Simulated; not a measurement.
# K2ScF6Na, a composed functional: a self-consistent calculation at fixed positions

Program: an electronic-structure code (development build), plane waves with its own PAW datasets. The cell matches entry 4344485 of the Crystallography Open Database, at 0.980 times its volume per atom.

## Input

Lengths are in Å, energies in eV and positions fractional. Keys for the starting density, mixing and convergence are left out.

```yaml
crystal:
  lattice:
    - [0.0, 4.207516, 4.207516]
    - [4.207516, 0.0, 4.207516]
    - [4.207516, 4.207516, 0.0]
  atoms:
    - { symbol: K, position: [0.25, 0.25, 0.25] }
    - { symbol: K, position: [0.75, 0.75, 0.75] }
    - { symbol: Sc, position: [0.0, 0.0, 0.0] }
    - { symbol: F, position: [0.7658, 0.2342, 0.2342] }
    - { symbol: F, position: [0.2342, 0.7658, 0.2342] }
    - { symbol: F, position: [0.2342, 0.7658, 0.7658] }
    - { symbol: F, position: [0.7658, 0.2342, 0.7658] }
    - { symbol: F, position: [0.2342, 0.2342, 0.7658] }
    - { symbol: F, position: [0.7658, 0.7658, 0.2342] }
    - { symbol: Na, position: [0.5, 0.5, 0.5] }
kpoints:
  mp_grid: { grid: [4, 4, 4], shift: [0.0, 0.0, 0.0] }
magnetization:
  spin_polarized: false
scf:
  occupations: { method: fermi_dirac }
  lower_state_search: "off"
hamiltonian:
  pseudopotentials: { kind: paw }
  xc: { exchange: { pbe: 0.39, slater: 0.61 }, correlation: vwn5 }
basis:
  ecutwfc: 420
```

## Result

- Free energy: -11472.1756 eV per cell, -1147.2176 eV per atom (its zero depends on the PAW datasets)
- Energy extrapolated to zero smearing: -11472.1756 eV per cell
- Valence electrons: 80
- k-points at the start of the run: 8
- Spin: not polarised

Electrons near each atom are the smooth valence density's integral over a sphere (radii in Å: K 1.40, Sc 1.40, F 0.96, Na 1.40). The spheres may overlap, only waves up to 11 Å⁻¹ are summed, and the values aren't ionic charges.

| Atom | Electrons |
|---|---|
| K 1 | 7.79 |
| K 2 | 7.79 |
| Sc 3 | 10.59 |
| F 4 | 6.73 |
| F 5 | 6.73 |
| F 6 | 6.73 |
| F 7 | 6.73 |
| F 8 | 6.73 |
| F 9 | 6.73 |
| Na 10 | 8.55 |

Long-wave Fourier components of the smooth valence density, as its integral over the cell times exp(-iG·r), in electrons:

| h k l | d, Å | Re | Im |
|---|---|---|---|
| 0 0 1 | 4.858 | 4.49 | 0.00 |
| 0 1 0 | 4.858 | 4.49 | 0.00 |
| 1 0 0 | 4.858 | 4.49 | 0.00 |
| 1 1 1 | 4.858 | 4.49 | 0.00 |
| 0 1 1 | 4.207 | 15.4 | 0.00 |
| 1 0 1 | 4.207 | 15.4 | 0.00 |
| 1 1 0 | 4.207 | 15.4 | 0.00 |
| 0 1 -1 | 2.975 | 12.3 | 0.00 |
| 1 0 -1 | 2.975 | 12.3 | 0.00 |
| 1 1 2 | 2.975 | 12.3 | 0.00 |
| 1 2 1 | 2.975 | 12.3 | 0.00 |
| 1 -1 0 | 2.975 | 12.3 | 0.00 |
| 2 1 1 | 2.975 | 12.3 | 0.00 |
| 1 1 -1 | 2.537 | -1.72 | 0.00 |

This state isn't known to be the ground state.
